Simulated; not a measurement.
# Ti2Ge2Mg2, r2SCAN +U: a self-consistent calculation at fixed positions

Program: an electronic-structure code (development build), plane waves with its own PAW datasets. The cell is a known structure type with other elements put in, then strained and with its atoms displaced. It was generated, and needn't be a real material.

## Input

Lengths are in Å, energies in eV and positions fractional. Keys for the starting density, mixing and convergence are left out.

```yaml
crystal:
  lattice:
    - [3.831129, 0.050913, 0.060151]
    - [0.050913, 3.786453, -0.001188]
    - [0.113413, -0.00224, 7.148673]
  atoms:
    - { symbol: Ti, position: [0.755222, 0.198723, 0.973541] }
    - { symbol: Ti, position: [0.211071, 0.735956, 0.021257] }
    - { symbol: Ge, position: [0.236622, 0.271187, 0.242451] }
    - { symbol: Ge, position: [0.787798, 0.769752, 0.712666] }
    - { symbol: Mg, position: [0.183852, 0.21601, 0.699577] }
    - { symbol: Mg, position: [0.814118, 0.742332, 0.301705] }
kpoints:
  mp_grid: { grid: [5, 5, 3], shift: [0.5, 0.0, 0.0] }
magnetization:
  spin_polarized: false
scf:
  occupations: { method: gaussian, width: 0.2267 }
  lower_state_search: "off"
hamiltonian:
  pseudopotentials: { kind: paw }
  xc: r2scan
  hubbard:
    projectors: all-electron-ortho-atomic
    sites: [{ species: Ti, l: d, u: 5.44, j: 0.57 }]
basis:
  ecutwfc: 500
```

## Result

- Free energy: -17457.1139 eV per cell, -2909.5190 eV per atom (its zero depends on the PAW datasets)
- Energy extrapolated to zero smearing: -17457.0921 eV per cell
- Valence electrons: 72
- k-points at the start of the run: 38
- Spin: not polarised

Electrons near each atom are the smooth valence density's integral over a sphere (radii in Å: Ti 1.40, Ge 1.40, Mg 1.40). The spheres may overlap, only waves up to 11 Å⁻¹ are summed, and the values aren't ionic charges.

| Atom | Electrons |
|---|---|
| Ti 1 | 11.18 |
| Ti 2 | 11.22 |
| Ge 3 | 13.45 |
| Ge 4 | 13.33 |
| Mg 5 | 9.30 |
| Mg 6 | 9.22 |

Eigenvalues of the Hubbard occupation matrices (for one spin):

- Ti 1 3d: 0.12 0.18 0.21 0.36 0.65
- Ti 2 3d: 0.15 0.18 0.26 0.42 0.49

Long-wave Fourier components of the smooth valence density, as its integral over the cell times exp(-iG·r), in electrons:

| h k l | d, Å | Re | Im |
|---|---|---|---|
| 0 0 1 | 7.146 | 13.2 | 0.03 |
| 1 0 0 | 3.829 | 12.3 | 0.05 |
| 0 1 0 | 3.785 | 3.17 | 0.60 |
| 0 0 2 | 3.573 | -16.7 | -5.28 |
| 1 0 1 | 3.420 | -9.86 | -1.33 |
| 0 1 -1 | 3.347 | 5.08 | -7.60 |
| 0 1 1 | 3.343 | -2.90 | 2.42 |
| 1 0 -1 | 3.331 | 9.31 | -4.07 |
| 1 1 0 | 2.729 | -16.8 | 6.23 |
| 1 -1 0 | 2.657 | 17.9 | 0.63 |
| 1 0 2 | 2.654 | -13.2 | -0.11 |
| 0 1 -2 | 2.600 | 1.59 | 1.82 |
| 0 1 2 | 2.597 | -0.23 | 0.69 |
| 1 0 -2 | 2.572 | 2.60 | 2.64 |

This state isn't known to be the ground state.
